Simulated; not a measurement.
# PtF6Co, PBE +U: a self-consistent calculation at fixed positions

Program: an electronic-structure code (development build), plane waves with its own PAW datasets. The cell is a known structure type with other elements put in, then strained and with its atoms displaced. It was generated, and needn't be a real material.

## Input

Lengths are in Å, energies in eV and positions fractional. Keys for the starting density, mixing and convergence are left out.

```yaml
crystal:
  lattice:
    - [2.540725, 4.362183, 0.023124]
    - [-2.485188, 4.330119, -0.024849]
    - [0.025864, -2.898355, 4.700252]
  atoms:
    - { symbol: Pt, position: [0.003758, 0.001044, 0.990779] }
    - { symbol: F, position: [0.226163, 0.627878, 0.715977] }
    - { symbol: F, position: [0.887908, 0.209264, 0.73612] }
    - { symbol: F, position: [0.650829, 0.874515, 0.748679] }
    - { symbol: F, position: [0.778784, 0.348069, 0.258903] }
    - { symbol: F, position: [0.149051, 0.757745, 0.263529] }
    - { symbol: F, position: [0.376758, 0.151405, 0.285799] }
    - { symbol: Co, position: [0.470816, 0.486305, 0.476989] }
kpoints:
  mp_grid: { grid: [4, 5, 4], shift: [0.5, 0.5, 0.5] }
magnetization:
  spin_polarized: true
scf:
  occupations: { method: fermi_dirac, width: 0.0109 }
hamiltonian:
  pseudopotentials: { kind: paw }
  xc: pbe
  hubbard:
    projectors: all-electron-ortho-atomic
    sites: [{ species: Co, l: d, u_eff: 3.47 }]
basis:
  ecutwfc: 420
```

## Result

- Free energy: -22492.7299 eV per cell, -2811.5912 eV per atom (its zero depends on the PAW datasets)
- Energy extrapolated to zero smearing: -22492.7299 eV per cell
- Valence electrons: 77
- k-points at the start of the run: 40
- Spin: collinear
- Total spin moment of the cell: about 3.0 μB

Electrons near each atom are the smooth valence density's integral over a sphere (radii in Å: Pt 1.40, F 0.96, Co 1.39). The spheres may overlap, only waves up to 11 Å⁻¹ are summed, and the values aren't ionic charges. The spin moments are the program's own, from other spheres that don't overlap.

| Atom | Electrons | Spin moment, μB |
|---|---|---|
| Pt 1 | 17.59 | 0.05 |
| F 2 | 6.76 | 0.03 |
| F 3 | 6.77 | 0.03 |
| F 4 | 6.73 | 0.01 |
| F 5 | 6.75 | 0.03 |
| F 6 | 6.75 | 0.03 |
| F 7 | 6.82 | 0.06 |
| Co 8 | 17.45 | 2.33 |

Eigenvalues of the Hubbard occupation matrices (spin up; spin down):

- Co 8 3d: 0.96 0.97 1.00 1.00 1.00; 0.06 0.11 0.13 0.97 0.98

Long-wave Fourier components of the smooth valence density, as the integral over the cell of the density times exp(-iG·r), in electrons:

| h k l | d, Å | Re | Im |
|---|---|---|---|
| 0 0 1 | 4.699 | -4.63 | -1.28 |
| 1 0 0 | 4.197 | 1.88 | -3.21 |
| 1 1 -1 | 4.154 | 0.95 | -3.02 |
| 0 1 0 | 4.117 | 1.17 | -2.32 |
| 0 1 -1 | 3.715 | 32.2 | -2.62 |
| 1 1 0 | 3.698 | 31.2 | 5.59 |
| 1 0 -1 | 3.690 | 31.6 | -0.06 |
| 1 0 1 | 2.767 | 15.9 | 7.14 |
| 1 1 -2 | 2.738 | 15.5 | -0.22 |
| 0 1 1 | 2.710 | 15.7 | 4.78 |
| 2 1 -1 | 2.524 | 6.77 | 3.69 |
| 1 -1 0 | 2.513 | 7.29 | 3.01 |
| 1 2 -1 | 2.496 | 6.26 | 1.79 |
| 0 1 -2 | 2.380 | -5.84 | -0.12 |

This state isn't known to be the ground state.
